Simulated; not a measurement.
# I6Dy2, PBE: a self-consistent calculation at fixed positions

Program: an electronic-structure code (development build), plane waves with its own PAW datasets. The cell is a known structure type with other elements put in, then strained and with its atoms displaced. It was generated, and needn't be a real material.

## Input

Lengths are in Å, energies in eV and positions fractional. Keys for the starting density, mixing and convergence are left out.

```yaml
crystal:
  lattice:
    - [4.422997, 0.189701, 0.045101]
    - [1.917825, -6.282589, -0.079479]
    - [-0.100544, -0.146926, -9.539507]
  atoms:
    - { symbol: I, position: [0.605187, 0.803066, 0.774779] }
    - { symbol: I, position: [0.403457, 0.164415, 0.251878] }
    - { symbol: I, position: [0.223895, 0.711417, 0.438498] }
    - { symbol: I, position: [0.881128, 0.297199, 0.921894] }
    - { symbol: I, position: [0.81907, 0.25468, 0.564264] }
    - { symbol: I, position: [0.193351, 0.68855, 0.071335] }
    - { symbol: Dy, position: [0.220818, 0.52449, 0.725896] }
    - { symbol: Dy, position: [0.710466, 0.508554, 0.256843] }
kpoints:
  mp_grid: { grid: [4, 3, 2], shift: [0.0, 0.5, 0.0] }
magnetization:
  spin_polarized: false
scf:
  occupations: { method: fermi_dirac }
  lower_state_search: "off"
hamiltonian:
  pseudopotentials: { kind: paw }
  xc: pbe
basis:
  ecutwfc: 420
```

## Result

- Free energy: -66289.4980 eV per cell, -8286.1872 eV per atom (its zero depends on the PAW datasets)
- Energy extrapolated to zero smearing: -66288.6792 eV per cell
- Valence electrons: 142
- k-points at the start of the run: 14
- Spin: not polarised

Electrons near each atom are the smooth valence density's integral over a sphere (radii in Å: I 1.40, Dy 1.40). The spheres may overlap, only waves up to 11 Å⁻¹ are summed, and the values aren't ionic charges.

| Atom | Electrons |
|---|---|
| I 1 | 15.19 |
| I 2 | 15.13 |
| I 3 | 15.20 |
| I 4 | 15.12 |
| I 5 | 15.12 |
| I 6 | 15.17 |
| Dy 7 | 17.90 |
| Dy 8 | 17.89 |

Long-wave Fourier components of the smooth valence density, as its integral over the cell times exp(-iG·r), in electrons:

| h k l | d, Å | Re | Im |
|---|---|---|---|
| 0 0 1 | 9.535 | -2.33 | 0.47 |
| 0 1 0 | 6.357 | -36.3 | 3.97 |
| 0 1 1 | 5.364 | -5.34 | 1.08 |
| 0 1 -1 | 5.217 | 3.19 | 2.78 |
| 0 0 2 | 4.767 | -22.7 | 1.38 |
| 1 0 0 | 4.284 | -0.34 | -4.03 |
| 1 1 0 | 4.056 | 18.0 | -4.81 |
| 1 0 -1 | 3.950 | 7.37 | -9.78 |
| 0 1 2 | 3.870 | 10.1 | 0.44 |
| 1 0 1 | 3.867 | -0.12 | 11.2 |
| 0 1 -2 | 3.760 | 12.3 | -6.02 |
| 1 1 -1 | 3.743 | -4.47 | -0.68 |
| 1 1 1 | 3.722 | -13.4 | -7.89 |
| 1 0 -2 | 3.232 | 35.4 | -1.43 |

This state isn't known to be the ground state.
